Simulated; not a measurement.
# IrK2Cl6, PBE +U: a self-consistent calculation at fixed positions

Program: an electronic-structure code (development build), plane waves with its own PAW datasets. The cell is a known structure type with other elements put in, at an estimated volume. It was generated, and needn't be a real material.

## Input

Lengths are in Å, energies in eV and positions fractional. Keys for the starting density, mixing and convergence are left out.

```yaml
crystal:
  lattice:
    - [0.0, 4.94941406, 4.94941406]
    - [4.94941406, 0.0, 4.94941406]
    - [4.94941406, 4.94941406, 0.0]
  atoms:
    - { symbol: Ir, position: [0.0, 0.0, 0.0], spin: 1.0 }
    - { symbol: K, position: [0.25, 0.25, 0.25] }
    - { symbol: K, position: [0.75, 0.75, 0.75] }
    - { symbol: Cl, position: [0.765242099, 0.234757901, 0.234757901] }
    - { symbol: Cl, position: [0.234757901, 0.765242099, 0.765242099] }
    - { symbol: Cl, position: [0.234757901, 0.765242099, 0.234757901] }
    - { symbol: Cl, position: [0.765242099, 0.234757901, 0.765242099] }
    - { symbol: Cl, position: [0.234757901, 0.234757901, 0.765242099] }
    - { symbol: Cl, position: [0.765242099, 0.765242099, 0.234757901] }
kpoints:
  mp_grid: { grid: [3, 3, 3], shift: [0.0, 0.0, 0.0] }
magnetization:
  spin_polarized: true
scf:
  occupations: { method: fermi_dirac }
hamiltonian:
  pseudopotentials: { kind: paw }
  xc: pbe
  hubbard:
    sites: [{ species: Ir, l: d, u_eff: 2.61 }]
    projectors: all-electron-ortho-atomic
basis:
  ecutwfc: 420
```

## Result

- Free energy: -21496.7385 eV per cell, -2388.5265 eV per atom (its zero depends on the PAW datasets)
- Energy extrapolated to zero smearing: -21496.7208 eV per cell
- Valence electrons: 77
- k-points at the start of the run: 14 (the crystal's symmetry wasn't imposed)
- Spin: collinear
- Total spin moment of the cell: about 1.0 μB

Electrons near each atom are the smooth valence density's integral over a sphere (radii in Å: Ir 1.40, K 1.40, Cl 1.28). The spheres may overlap, only waves up to 11 Å⁻¹ are summed, and the values aren't ionic charges. The spin moments are the program's own, from other spheres that don't overlap.

| Atom | Electrons | Spin moment, μB |
|---|---|---|
| Ir 1 | 16.10 | 0.55 |
| K 2 | 7.78 | 0.00 |
| K 3 | 7.78 | 0.00 |
| Cl 4 | 6.25 | 0.03 |
| Cl 5 | 6.25 | 0.03 |
| Cl 6 | 6.25 | 0.03 |
| Cl 7 | 6.25 | 0.03 |
| Cl 8 | 6.25 | 0.03 |
| Cl 9 | 6.25 | 0.03 |

Eigenvalues of the Hubbard occupation matrices (spin up; spin down):

- Ir 1 5d: 0.53 0.53 0.99 0.99 0.99; 0.41 0.51 0.51 0.98 0.98

Long-wave Fourier components of the smooth valence density, as its integral over the cell times exp(-iG·r), in electrons:

| h k l | d, Å | Re | Im |
|---|---|---|---|
| 0 0 1 | 5.715 | 17.7 | 0.00 |
| 0 1 0 | 5.715 | 17.7 | 0.00 |
| 1 0 0 | 5.715 | 17.7 | 0.00 |
| 1 1 1 | 5.715 | 17.7 | 0.00 |
| 0 1 1 | 4.949 | 10.9 | 0.00 |
| 1 0 1 | 4.949 | 10.9 | 0.00 |
| 1 1 0 | 4.949 | 10.9 | 0.00 |
| 0 1 -1 | 3.500 | 14.2 | 0.00 |
| 1 0 -1 | 3.500 | 14.3 | 0.00 |
| 1 1 2 | 3.500 | 14.2 | 0.00 |
| 1 -1 0 | 3.500 | 14.3 | 0.00 |
| 1 2 1 | 3.500 | 14.2 | 0.00 |
| 2 1 1 | 3.500 | 14.3 | 0.00 |
| 0 1 2 | 2.985 | 9.12 | 0.00 |

This state isn't known to be the ground state.
